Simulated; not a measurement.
# Co2O4, PBE +U: a self-consistent calculation at fixed positions

Program: an electronic-structure code (development build), plane waves with its own PAW datasets. The cell is a known structure type with other elements put in, at an estimated volume. It was generated, and needn't be a real material.

## Input

Lengths are in Å, energies in eV and positions fractional. Keys for the starting density, mixing and convergence are left out.

```yaml
crystal:
  lattice:
    - [4.46045323, 0.0, 0.0]
    - [0.0, 4.46045323, 0.0]
    - [0.0, 0.0, 2.93208641]
  atoms:
    - { symbol: Co, position: [0.0, 0.0, 0.0], spin: 5.0 }
    - { symbol: Co, position: [0.5, 0.5, 0.5], spin: 5.0 }
    - { symbol: O, position: [0.304, 0.304, 0.0] }
    - { symbol: O, position: [0.696, 0.696, 0.0] }
    - { symbol: O, position: [0.804, 0.196, 0.5] }
    - { symbol: O, position: [0.196, 0.804, 0.5] }
kpoints:
  mp_grid: { grid: [4, 4, 6], shift: [0.5, 0.5, 0.0] }
magnetization:
  spin_polarized: true
scf:
  occupations: { method: fermi_dirac, width: 0.0446 }
hamiltonian:
  pseudopotentials: { kind: paw }
  xc: pbe
  hubbard:
    projectors: all-electron-ortho-atomic
    sites: [{ species: Co, l: d, u_eff: 1.59 }]
basis:
  ecutwfc: 420
```

## Result

- Free energy: -12515.0447 eV per cell, -2085.8408 eV per atom (its zero depends on the PAW datasets)
- Energy extrapolated to zero smearing: -12515.0398 eV per cell
- Valence electrons: 58
- k-points at the start of the run: 12
- Spin: collinear
- Total spin moment of the cell: about 2.2 μB

Electrons near each atom are the smooth valence density's integral over a sphere (radii in Å: Co 1.39, O 0.95). The spheres may overlap, only waves up to 11 Å⁻¹ are summed, and the values aren't ionic charges. The spin moments are the program's own, from other spheres that don't overlap.

| Atom | Electrons | Spin moment, μB |
|---|---|---|
| Co 1 | 17.58 | 0.64 |
| Co 2 | 17.58 | 0.64 |
| O 3 | 5.57 | 0.20 |
| O 4 | 5.57 | 0.20 |
| O 5 | 5.57 | 0.20 |
| O 6 | 5.57 | 0.20 |

Long-wave Fourier components of the smooth valence density, as the integral over the cell of the density times exp(-iG·r), in electrons:

| h k l | d, Å | Re | Im |
|---|---|---|---|
| 1 1 0 | 3.154 | 27.3 | 0.00 |
| 1 -1 0 | 3.154 | 27.3 | 0.00 |
| 0 1 1 | 2.450 | 17.1 | 0.00 |
| 0 1 -1 | 2.450 | 17.1 | 0.00 |
| 1 0 1 | 2.450 | 17.1 | 0.00 |
| 1 0 -1 | 2.450 | 17.1 | 0.00 |
| 0 2 0 | 2.230 | 10.2 | 0.00 |
| 2 0 0 | 2.230 | 10.2 | 0.00 |
| 1 1 1 | 2.147 | -11.5 | 0.00 |
| 1 1 -1 | 2.147 | -11.5 | 0.00 |
| 1 -1 1 | 2.147 | 11.5 | 0.00 |
| 1 -1 -1 | 2.147 | 11.5 | 0.00 |
| 1 2 0 | 1.995 | 7.04 | 0.00 |
| 1 -2 0 | 1.995 | -7.04 | 0.00 |

This state isn't known to be the ground state.
